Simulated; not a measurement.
# Ba2Zn2F8, r2SCAN: a self-consistent calculation at fixed positions

Program: an electronic-structure code (development build), plane waves with its own PAW datasets. The cell is strained, with displaced atoms. It was generated, and needn't be a real material.

## Input

Lengths are in Å, energies in eV and positions fractional. Keys for the starting density, mixing and convergence are left out.

```yaml
crystal:
  lattice:
    - [4.145731, 0.003908, 0.023611]
    - [2.066098, -7.207975, -0.01323]
    - [-0.032881, -0.020134, -5.712525]
  atoms:
    - { symbol: Ba, position: [0.843004, 0.280652, 0.464048] }
    - { symbol: Ba, position: [0.192823, 0.690883, 0.953751] }
    - { symbol: Zn, position: [0.391985, 0.16083, 0.052162] }
    - { symbol: Zn, position: [0.527657, 0.802508, 0.509715] }
    - { symbol: F, position: [0.328452, 0.404705, 0.213744] }
    - { symbol: F, position: [0.655868, 0.619912, 0.707302] }
    - { symbol: F, position: [0.275682, 0.351693, 0.708896] }
    - { symbol: F, position: [0.625872, 0.662781, 0.233241] }
    - { symbol: F, position: [0.484183, 0.054787, 0.333288] }
    - { symbol: F, position: [0.536917, 0.930826, 0.839122] }
    - { symbol: F, position: [0.859388, 0.15935, 0.008764] }
    - { symbol: F, position: [0.086155, 0.838023, 0.521603] }
kpoints:
  mp_grid: { grid: [5, 3, 3], shift: [0.5, 0.5, 0.5] }
magnetization:
  spin_polarized: false
scf:
  occupations: { method: fermi_dirac }
  lower_state_search: "off"
hamiltonian:
  pseudopotentials: { kind: paw }
  xc: r2scan
basis:
  ecutwfc: 500
```

## Result

- Free energy: -25073.6038 eV per cell, -2089.4670 eV per atom (its zero depends on the PAW datasets)
- Energy extrapolated to zero smearing: -25073.6038 eV per cell
- Valence electrons: 100
- k-points at the start of the run: 23
- Spin: not polarised

Electrons near each atom are the smooth valence density's integral over a sphere (radii in Å: Ba 1.40, Zn 1.40, F 0.96). The spheres may overlap, only waves up to 11 Å⁻¹ are summed, and the values aren't ionic charges.

| Atom | Electrons |
|---|---|
| Ba 1 | 7.39 |
| Ba 2 | 7.45 |
| Zn 3 | 11.87 |
| Zn 4 | 12.63 |
| F 5 | 6.77 |
| F 6 | 6.87 |
| F 7 | 6.73 |
| F 8 | 6.79 |
| F 9 | 6.82 |
| F 10 | 6.76 |
| F 11 | 6.75 |
| F 12 | 6.79 |

Long-wave Fourier components of the smooth valence density, as its integral over the cell times exp(-iG·r), in electrons:

| h k l | d, Å | Re | Im |
|---|---|---|---|
| 0 1 0 | 7.210 | 6.55 | 2.52 |
| 0 0 1 | 5.712 | -1.63 | -2.06 |
| 0 1 1 | 4.492 | -6.92 | -16.2 |
| 0 1 -1 | 4.462 | 10.3 | -13.1 |
| 1 0 0 | 3.986 | -26.7 | -4.50 |
| 1 1 0 | 3.982 | -13.8 | -4.45 |
| 0 2 0 | 3.605 | -17.5 | -3.25 |
| 1 0 -1 | 3.289 | 0.97 | -10.7 |
| 1 1 -1 | 3.281 | -5.40 | 12.0 |
| 1 1 1 | 3.253 | 1.19 | 12.3 |
| 1 0 1 | 3.249 | -0.90 | -0.62 |
| 1 -1 0 | 3.142 | 2.35 | 7.51 |
| 1 2 0 | 3.136 | 10.3 | 3.46 |
| 0 2 1 | 3.058 | -4.84 | -22.0 |

This state isn't known to be the ground state.
